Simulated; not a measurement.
# KTaTe2, PBE: a self-consistent calculation at fixed positions

Program: an electronic-structure code (development build), plane waves with its own PAW datasets. The cell is a known structure type with other elements put in, then strained and with its atoms displaced. It was generated, and needn't be a real material.

## Input

Lengths are in Å, energies in eV and positions fractional. Keys for the starting density, mixing and convergence are left out.

```yaml
crystal:
  lattice:
    - [2.048859, 3.654324, 0.168168]
    - [-2.072421, 3.667927, 0.111724]
    - [0.111398, -2.144304, 7.568647]
  atoms:
    - { symbol: K, position: [0.496804, 0.606836, 0.501053] }
    - { symbol: Ta, position: [0.081982, 0.982178, 0.004898] }
    - { symbol: Te, position: [0.225486, 0.364277, 0.77301] }
    - { symbol: Te, position: [0.8238, 0.626795, 0.196707] }
kpoints:
  mp_grid: { grid: [5, 5, 3], shift: [0.5, 0.0, 0.5] }
magnetization:
  spin_polarized: false
scf:
  occupations: { method: fermi_dirac }
  lower_state_search: "off"
hamiltonian:
  pseudopotentials: { kind: paw }
  xc: pbe
basis:
  ecutwfc: 420
```

## Result

- Free energy: -25430.2838 eV per cell, -6357.5709 eV per atom (its zero depends on the PAW datasets)
- Energy extrapolated to zero smearing: -25430.2391 eV per cell
- Valence electrons: 54
- k-points at the start of the run: 38
- Spin: not polarised

Electrons near each atom are the smooth valence density's integral over a sphere (radii in Å: K 1.40, Ta 1.40, Te 1.40). The spheres may overlap, only waves up to 11 Å⁻¹ are summed, and the values aren't ionic charges.

| Atom | Electrons |
|---|---|
| K 1 | 7.93 |
| Ta 2 | 11.04 |
| Te 3 | 14.24 |
| Te 4 | 14.32 |

Long-wave Fourier components of the smooth valence density, as its integral over the cell times exp(-iG·r), in electrons:

| h k l | d, Å | Re | Im |
|---|---|---|---|
| 0 0 1 | 7.643 | 10.4 | 0.38 |
| 0 0 2 | 3.821 | -5.52 | -4.39 |
| 1 0 0 | 3.567 | 7.47 | -5.01 |
| 0 1 0 | 3.565 | -11.4 | 4.07 |
| 1 1 -1 | 3.565 | 6.79 | -0.28 |
| 1 1 0 | 3.561 | -7.64 | -4.13 |
| 0 1 -1 | 3.422 | -6.40 | -1.16 |
| 1 0 -1 | 3.356 | -5.04 | 1.10 |
| 1 0 1 | 3.122 | 30.4 | -4.65 |
| 0 1 1 | 3.068 | 21.2 | -1.41 |
| 1 1 -2 | 2.978 | 27.8 | -10.9 |
| 1 1 1 | 2.971 | -9.79 | 0.71 |
| 0 1 -2 | 2.813 | 6.86 | 3.20 |
| 1 0 -2 | 2.739 | -10.9 | 1.42 |

This state isn't known to be the ground state.
